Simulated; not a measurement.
# I6Tl2Pb2, r2SCAN: a self-consistent calculation at fixed positions

Program: an electronic-structure code (development build), plane waves with its own PAW datasets. The cell is strained, with displaced atoms. It was generated, and needn't be a real material.

## Input

Lengths are in Å, energies in eV and positions fractional. Keys for the starting density, mixing and convergence are left out.

```yaml
crystal:
  lattice:
    - [4.385432, -0.008141, -0.025409]
    - [2.205816, -7.291951, 0.067356]
    - [0.06514, 0.127548, -11.493913]
  atoms:
    - { symbol: I, position: [0.908071, 0.167942, 0.747202] }
    - { symbol: I, position: [0.068248, 0.841805, 0.245732] }
    - { symbol: Tl, position: [0.245753, 0.502556, 0.74485] }
    - { symbol: Tl, position: [0.728187, 0.504314, 0.258637] }
    - { symbol: I, position: [0.627303, 0.713659, 0.939585] }
    - { symbol: I, position: [0.350956, 0.294872, 0.450233] }
    - { symbol: I, position: [0.359027, 0.278697, 0.051274] }
    - { symbol: I, position: [0.623073, 0.724838, 0.55525] }
    - { symbol: Pb, position: [0.007697, 0.007535, 0.00203] }
    - { symbol: Pb, position: [0.982466, 0.00406, 0.498383] }
kpoints:
  mp_grid: { grid: [4, 3, 2], shift: [0.5, 0.0, 0.0] }
magnetization:
  spin_polarized: false
scf:
  occupations: { method: fermi_dirac, width: 0.0527 }
  lower_state_search: "off"
hamiltonian:
  pseudopotentials: { kind: paw }
  xc: r2scan
basis:
  ecutwfc: 500
```

## Result

- Free energy: -91933.8710 eV per cell, -9193.3871 eV per atom (its zero depends on the PAW datasets)
- Energy extrapolated to zero smearing: -91933.8710 eV per cell
- Valence electrons: 156
- k-points at the start of the run: 12
- Spin: not polarised

Electrons near each atom are the smooth valence density's integral over a sphere (radii in Å: I 1.40, Tl 1.40, Pb 1.40). The spheres may overlap, only waves up to 11 Å⁻¹ are summed, and the values aren't ionic charges.

| Atom | Electrons |
|---|---|
| I 1 | 15.14 |
| I 2 | 15.14 |
| Tl 3 | 11.17 |
| Tl 4 | 11.16 |
| I 5 | 15.13 |
| I 6 | 15.13 |
| I 7 | 15.14 |
| I 8 | 15.13 |
| Pb 9 | 11.92 |
| Pb 10 | 11.90 |

Long-wave Fourier components of the smooth valence density, as the integral over the cell of the density times exp(-iG·r), in electrons:

| h k l | d, Å | Re | Im |
|---|---|---|---|
| 0 0 1 | 11.491 | -1.14 | 1.15 |
| 0 1 0 | 7.287 | 4.67 | -0.60 |
| 0 1 -1 | 6.216 | -4.59 | 0.67 |
| 0 1 1 | 6.093 | 7.53 | -1.29 |
| 0 0 2 | 5.746 | 17.6 | -0.38 |
| 0 1 -2 | 4.561 | 17.6 | 0.52 |
| 0 1 2 | 4.464 | 15.9 | -4.51 |
| 1 1 0 | 4.204 | 12.0 | -0.40 |
| 1 0 0 | 4.195 | 6.89 | 0.08 |
| 1 0 1 | 3.963 | -6.70 | -2.54 |
| 1 1 1 | 3.954 | 8.21 | -2.55 |
| 1 1 -1 | 3.942 | -8.04 | -1.01 |
| 1 0 -1 | 3.918 | 6.84 | -0.25 |
| 0 0 3 | 3.830 | 0.57 | 0.98 |

This state isn't known to be the ground state.
